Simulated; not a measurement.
# SrFe2As2, r2SCAN: a self-consistent calculation at fixed positions

Program: an electronic-structure code (development build), plane waves with its own PAW datasets. The cell is a known structure type with other elements put in, then strained and with its atoms displaced. It was generated, and needn't be a real material.

## Input

Lengths are in Å, energies in eV and positions fractional. Keys for the starting density, mixing and convergence are left out.

```yaml
crystal:
  lattice:
    - [-2.89592, 2.693696, -0.042396]
    - [0.171229, 2.767573, 6.402168]
    - [2.9258, 2.723788, 0.09301]
  atoms:
    - { symbol: Sr, position: [0.002067, 0.001171, 0.988321] }
    - { symbol: Fe, position: [0.75629, 0.49306, 0.261448] }
    - { symbol: Fe, position: [0.241436, 0.499742, 0.756116] }
    - { symbol: As, position: [0.666077, 0.698548, 0.64451] }
    - { symbol: As, position: [0.35298, 0.282651, 0.355806] }
kpoints:
  mp_grid: { grid: [5, 3, 5], shift: [0.0, 0.0, 0.0] }
magnetization:
  spin_polarized: false
scf:
  occupations: { method: tetrahedron }
  lower_state_search: "off"
hamiltonian:
  pseudopotentials: { kind: paw }
  xc: r2scan
basis:
  ecutwfc: 500
```

## Result

- Free energy: -22257.5265 eV per cell, -4451.5053 eV per atom (its zero depends on the PAW datasets)
- Valence electrons: 72
- k-points at the start of the run: 38
- Spin: not polarised

Electrons near each atom are the smooth valence density's integral over a sphere (radii in Å: Sr 1.40, Fe 1.40, As 1.40). The spheres may overlap, only waves up to 11 Å⁻¹ are summed, and the values aren't ionic charges.

| Atom | Electrons |
|---|---|
| Sr 1 | 7.99 |
| Fe 2 | 15.85 |
| Fe 3 | 15.88 |
| As 4 | 14.40 |
| As 5 | 14.35 |

Long-wave Fourier components of the smooth valence density, as its integral over the cell times exp(-iG·r), in electrons:

| h k l | d, Å | Re | Im |
|---|---|---|---|
| 0 1 0 | 6.371 | -28.6 | -1.15 |
| 0 1 1 | 3.853 | -8.14 | -0.41 |
| 1 0 0 | 3.788 | -5.73 | 0.69 |
| 0 0 1 | 3.753 | -8.84 | 0.47 |
| 1 1 0 | 3.748 | -10.0 | -0.13 |
| 0 2 0 | 3.185 | 10.5 | -1.15 |
| 0 2 1 | 2.975 | 23.6 | 2.44 |
| 1 -1 0 | 2.918 | 21.4 | -2.23 |
| 1 0 -1 | 2.908 | 1.67 | -2.98 |
| 1 2 0 | 2.863 | 21.9 | 0.91 |
| 0 1 -1 | 2.841 | 22.9 | 0.80 |
| 1 1 1 | 2.708 | 1.35 | 0.73 |
| 1 -1 -1 | 2.695 | 19.3 | 1.28 |
| 1 1 -1 | 2.599 | 21.4 | 1.44 |

This state isn't known to be the ground state.
